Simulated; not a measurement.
# Ni4Dy4Sn4, PBE: a self-consistent calculation at fixed positions

Program: an electronic-structure code (development build), plane waves with its own PAW datasets. The cell is strained, with displaced atoms. It was generated, and needn't be a real material.

## Input

Lengths are in Å, energies in eV and positions fractional. Keys for the starting density, mixing and convergence are left out.

```yaml
crystal:
  lattice:
    - [7.006813, 0.005476, 0.015171]
    - [0.003427, 4.424729, 0.005793]
    - [0.016319, 0.009959, 7.608415]
  atoms:
    - { symbol: Ni, position: [0.19879, 0.249336, 0.084335] }
    - { symbol: Ni, position: [0.299141, 0.745789, 0.591572] }
    - { symbol: Ni, position: [0.698308, 0.256962, 0.41021] }
    - { symbol: Ni, position: [0.799238, 0.752637, 0.914019] }
    - { symbol: Dy, position: [0.003683, 0.251474, 0.693946] }
    - { symbol: Dy, position: [0.506148, 0.750559, 0.198888] }
    - { symbol: Dy, position: [0.504807, 0.249506, 0.800643] }
    - { symbol: Dy, position: [0.002019, 0.745744, 0.303963] }
    - { symbol: Sn, position: [0.297872, 0.244613, 0.410671] }
    - { symbol: Sn, position: [0.207045, 0.761759, 0.904931] }
    - { symbol: Sn, position: [0.792188, 0.239959, 0.092353] }
    - { symbol: Sn, position: [0.69752, 0.753975, 0.594557] }
kpoints:
  mp_grid: { grid: [3, 4, 3], shift: [0.5, 0.5, 0.0] }
magnetization:
  spin_polarized: false
scf:
  occupations: { method: fermi_dirac }
  lower_state_search: "off"
hamiltonian:
  pseudopotentials: { kind: paw }
  xc: pbe
basis:
  ecutwfc: 420
```

## Result

- Free energy: -89869.8551 eV per cell, -7489.1546 eV per atom (its zero depends on the PAW datasets)
- Energy extrapolated to zero smearing: -89868.3018 eV per cell
- Valence electrons: 208
- k-points at the start of the run: 18
- Spin: not polarised

Electrons near each atom are the smooth valence density's integral over a sphere (radii in Å: Ni 1.38, Dy 1.40, Sn 1.40). The spheres may overlap, only waves up to 11 Å⁻¹ are summed, and the values aren't ionic charges.

| Atom | Electrons |
|---|---|
| Ni 1 | 17.65 |
| Ni 2 | 17.73 |
| Ni 3 | 17.70 |
| Ni 4 | 17.68 |
| Dy 5 | 17.99 |
| Dy 6 | 17.98 |
| Dy 7 | 18.00 |
| Dy 8 | 17.97 |
| Sn 9 | 12.53 |
| Sn 10 | 12.54 |
| Sn 11 | 12.54 |
| Sn 12 | 12.53 |

Long-wave Fourier components of the smooth valence density, as its integral over the cell times exp(-iG·r), in electrons:

| h k l | d, Å | Re | Im |
|---|---|---|---|
| 0 0 1 | 7.608 | -0.42 | 0.78 |
| 1 0 0 | 7.007 | -1.17 | 0.48 |
| 1 0 1 | 5.165 | 7.96 | 0.65 |
| 1 0 -1 | 5.143 | 4.78 | 1.17 |
| 0 1 0 | 4.425 | 0.85 | -0.01 |
| 0 1 1 | 3.829 | 4.36 | 0.81 |
| 0 1 -1 | 3.821 | -0.33 | -0.20 |
| 0 0 2 | 3.804 | -3.79 | -0.49 |
| 1 1 0 | 3.744 | -0.10 | -0.41 |
| 1 -1 0 | 3.739 | 0.05 | -0.07 |
| 2 0 0 | 3.503 | -22.2 | -4.14 |
| 1 1 1 | 3.365 | -17.3 | 0.89 |
| 1 -1 1 | 3.356 | 17.4 | 0.28 |
| 1 -1 -1 | 3.355 | 18.9 | 0.56 |

This state isn't known to be the ground state.
